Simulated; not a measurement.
# Th2Si2O8, revPBE: a self-consistent calculation at fixed positions

Program: an electronic-structure code (development build), plane waves with its own PAW datasets. The cell is strained, with displaced atoms. It was generated, and needn't be a real material.

## Input

Lengths are in Å, energies in eV and positions fractional. Keys for the starting density, mixing and convergence are left out.

```yaml
crystal:
  lattice:
    - [-3.7756, 3.540253, 3.358199]
    - [3.584483, -3.439127, 3.028308]
    - [3.611863, 3.275389, -3.244046]
  atoms:
    - { symbol: Th, position: [0.85338, 0.116992, 0.745252] }
    - { symbol: Th, position: [0.126892, 0.88817, 0.232454] }
    - { symbol: Si, position: [0.391389, 0.634404, 0.741003] }
    - { symbol: Si, position: [0.624572, 0.394561, 0.246532] }
    - { symbol: O, position: [0.282701, 0.211964, 0.073872] }
    - { symbol: O, position: [0.206234, 0.632615, 0.937971] }
    - { symbol: O, position: [0.642079, 0.209564, 0.428343] }
    - { symbol: O, position: [0.203408, 0.291635, 0.573678] }
    - { symbol: O, position: [0.757471, 0.801129, 0.937502] }
    - { symbol: O, position: [0.785433, 0.710746, 0.410121] }
    - { symbol: O, position: [0.35914, 0.7919, 0.574923] }
    - { symbol: O, position: [0.79318, 0.364516, 0.088379] }
kpoints:
  mp_grid: { grid: [4, 4, 4], shift: [0.0, 0.0, 0.0] }
magnetization:
  spin_polarized: false
scf:
  occupations: { method: fermi_dirac }
  lower_state_search: "off"
hamiltonian:
  pseudopotentials: { kind: paw }
  xc: revpbe
basis:
  ecutwfc: 420
```

## Result

- Free energy: -32335.9825 eV per cell, -2694.6652 eV per atom (its zero depends on the PAW datasets)
- Energy extrapolated to zero smearing: -32335.9825 eV per cell
- Valence electrons: 80
- k-points at the start of the run: 36
- Spin: not polarised

Electrons near each atom are the smooth valence density's integral over a sphere (radii in Å: Th 1.40, Si 1.40, O 0.95). The spheres may overlap, only waves up to 11 Å⁻¹ are summed, and the values aren't ionic charges.

| Atom | Electrons |
|---|---|
| Th 1 | 8.67 |
| Th 2 | 8.81 |
| Si 3 | 6.78 |
| Si 4 | 7.74 |
| O 5 | 5.92 |
| O 6 | 5.73 |
| O 7 | 5.88 |
| O 8 | 5.87 |
| O 9 | 5.93 |
| O 10 | 5.98 |
| O 11 | 5.98 |
| O 12 | 5.84 |

Long-wave Fourier components of the smooth valence density, as its integral over the cell times exp(-iG·r), in electrons:

| h k l | d, Å | Re | Im |
|---|---|---|---|
| 1 -1 0 | 5.056 | 0.12 | -0.46 |
| 1 0 -1 | 4.913 | 5.03 | -0.29 |
| 0 0 1 | 4.832 | 0.81 | -1.60 |
| 1 0 0 | 4.726 | 4.28 | 0.94 |
| 0 1 0 | 4.635 | 3.38 | -0.15 |
| 0 1 -1 | 4.584 | -2.25 | 0.26 |
| 1 -1 -1 | 3.591 | 22.0 | -0.71 |
| 1 -1 1 | 3.404 | -18.6 | -2.65 |
| 1 1 -1 | 3.188 | 2.02 | 1.56 |
| 2 -1 -1 | 2.968 | -5.47 | 0.56 |
| 2 -1 0 | 2.872 | 7.61 | 0.42 |
| 1 0 -2 | 2.843 | 8.42 | -1.65 |
| 1 -2 0 | 2.811 | 4.97 | -0.95 |
| 2 0 -1 | 2.778 | 0.97 | 1.28 |

This state isn't known to be the ground state.
